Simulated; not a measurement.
# CsCdBr3, r2SCAN: a self-consistent calculation at fixed positions

Program: an electronic-structure code (development build), plane waves with its own PAW datasets. The cell is a known structure type with other elements put in, at an estimated volume. It was generated, and needn't be a real material.

## Input

Lengths are in Å, energies in eV and positions fractional. Keys for the starting density, mixing and convergence are left out.

```yaml
crystal:
  lattice:
    - [5.338342, 0.0, 0.0]
    - [0.0, 5.338342, 0.0]
    - [0.0, 0.0, 5.338342]
  atoms:
    - { symbol: Cs, position: [0.0, 0.0, 0.0] }
    - { symbol: Cd, position: [0.5, 0.5, 0.5] }
    - { symbol: Br, position: [0.0, 0.5, 0.5] }
    - { symbol: Br, position: [0.5, 0.0, 0.5] }
    - { symbol: Br, position: [0.5, 0.5, 0.0] }
kpoints:
  mp_grid: { grid: [4, 4, 4], shift: [0.0, 0.0, 0.0] }
magnetization:
  spin_polarized: false
scf:
  occupations: { method: fermi_dirac }
  lower_state_search: "off"
hamiltonian:
  pseudopotentials: { kind: paw }
  xc: r2scan
basis:
  ecutwfc: 500
```

## Result

- Free energy: -22339.8550 eV per cell, -4467.9710 eV per atom (its zero depends on the PAW datasets)
- Energy extrapolated to zero smearing: -22339.8549 eV per cell
- Valence electrons: 50
- k-points at the start of the run: 10
- Spin: not polarised

Electrons near each atom are the smooth valence density's integral over a sphere (radii in Å: Cs 1.40, Cd 1.40, Br 1.40). The spheres may overlap, only waves up to 11 Å⁻¹ are summed, and the values aren't ionic charges.

| Atom | Electrons |
|---|---|
| Cs 1 | 6.68 |
| Cd 2 | 18.68 |
| Br 3 | 6.18 |
| Br 4 | 6.18 |
| Br 5 | 6.18 |

Long-wave Fourier components of the smooth valence density, as the integral over the cell of the density times exp(-iG·r), in electrons:

| h k l | d, Å | Re | Im |
|---|---|---|---|
| 0 0 1 | 5.338 | -16.5 | 0.00 |
| 0 1 0 | 5.338 | -16.5 | 0.00 |
| 1 0 0 | 5.338 | -16.5 | 0.00 |
| 0 1 1 | 3.775 | 15.4 | 0.00 |
| 0 1 -1 | 3.775 | 15.4 | 0.00 |
| 1 0 1 | 3.775 | 15.4 | 0.00 |
| 1 0 -1 | 3.775 | 15.4 | 0.00 |
| 1 1 0 | 3.775 | 15.4 | 0.00 |
| 1 -1 0 | 3.775 | 15.4 | 0.00 |
| 1 1 1 | 3.082 | -1.40 | 0.00 |
| 1 1 -1 | 3.082 | -1.40 | 0.00 |
| 1 -1 1 | 3.082 | -1.40 | 0.00 |
| 1 -1 -1 | 3.082 | -1.40 | 0.00 |
| 0 0 2 | 2.669 | 21.4 | 0.00 |

This state isn't known to be the ground state.
